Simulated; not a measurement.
# Mn2RuO4, LDA +U: a self-consistent calculation at fixed positions

Program: an electronic-structure code (development build), plane waves with its own PAW datasets. The cell is a known structure type with other elements put in, then strained and with its atoms displaced. It was generated, and needn't be a real material.

## Input

Lengths are in Å, energies in eV and positions fractional. Keys for the starting density, mixing and convergence are left out.

```yaml
crystal:
  lattice:
    - [0.009617, 3.2742, 0.042093]
    - [3.312547, 0.009617, -0.006931]
    - [1.672453, 1.572849, -5.458483]
  atoms:
    - { symbol: Mn, position: [0.340997, 0.360246, 0.292578], spin: 4.5 }
    - { symbol: Mn, position: [0.634806, 0.648714, 0.705352], spin: 4.5 }
    - { symbol: Ru, position: [0.996602, 0.00157, 0.000369], spin: 2.0 }
    - { symbol: O, position: [0.501213, 0.997556, 0.995757] }
    - { symbol: O, position: [0.001007, 0.503135, 0.989438] }
    - { symbol: O, position: [0.153163, 0.155951, 0.677931] }
    - { symbol: O, position: [0.818639, 0.848027, 0.331795] }
kpoints:
  mp_grid: { grid: [6, 6, 4], shift: [0.0, 0.0, 0.5] }
magnetization:
  spin_polarized: true
scf:
  occupations: { method: fermi_dirac }
hamiltonian:
  pseudopotentials: { kind: paw }
  xc: lda
  hubbard:
    projectors: all-electron-ortho-atomic
    sites:
      - { species: Mn, l: d, u_eff: 6.56 }
      - { species: Ru, l: d, u_eff: 2.27 }
    double_counting: amf
basis:
  ecutwfc: 420
```

## Result

- Free energy: -15656.8721 eV per cell, -2236.6960 eV per atom (its zero depends on the PAW datasets)
- Energy extrapolated to zero smearing: -15656.8330 eV per cell
- Valence electrons: 70
- k-points at the start of the run: 72
- Spin: collinear
- Total spin moment of the cell: about 1.9 μB

Electrons near each atom are the smooth valence density's integral over a sphere (radii in Å: Mn 1.40, Ru 1.40, O 0.95). The spheres may overlap, only waves up to 11 Å⁻¹ are summed, and the values aren't ionic charges. The spin moments are the program's own, from other spheres that don't overlap.

| Atom | Electrons | Spin moment, μB |
|---|---|---|
| Mn 1 | 14.25 | 0.78 |
| Mn 2 | 14.37 | 0.77 |
| Ru 3 | 20.20 | 0.01 |
| O 4 | 6.43 | 0.03 |
| O 5 | 6.38 | 0.01 |
| O 6 | 5.89 | 0.05 |
| O 7 | 5.84 | 0.05 |

Long-wave Fourier components of the smooth valence density, as its integral over the cell times exp(-iG·r), in electrons:

| h k l | d, Å | Re | Im |
|---|---|---|---|
| 0 0 1 | 5.475 | 12.1 | 0.60 |
| 0 1 1 | 3.174 | 1.74 | -0.06 |
| 0 1 0 | 3.167 | 2.14 | 0.38 |
| 1 0 0 | 3.158 | 1.80 | -0.35 |
| 1 0 1 | 3.115 | 2.10 | -0.40 |
| 0 0 2 | 2.737 | -4.27 | 0.78 |
| 1 0 -1 | 2.468 | 17.0 | 0.29 |
| 0 1 2 | 2.458 | 17.1 | 0.02 |
| 0 1 -1 | 2.448 | 16.8 | -0.47 |
| 1 0 2 | 2.407 | 16.6 | 1.70 |
| 1 1 1 | 2.335 | 24.6 | 1.07 |
| 1 -1 0 | 2.321 | 24.3 | 2.79 |
| 1 1 0 | 2.160 | -7.26 | -0.29 |
| 1 -1 -1 | 2.154 | -8.40 | -0.37 |

This state isn't known to be the ground state.
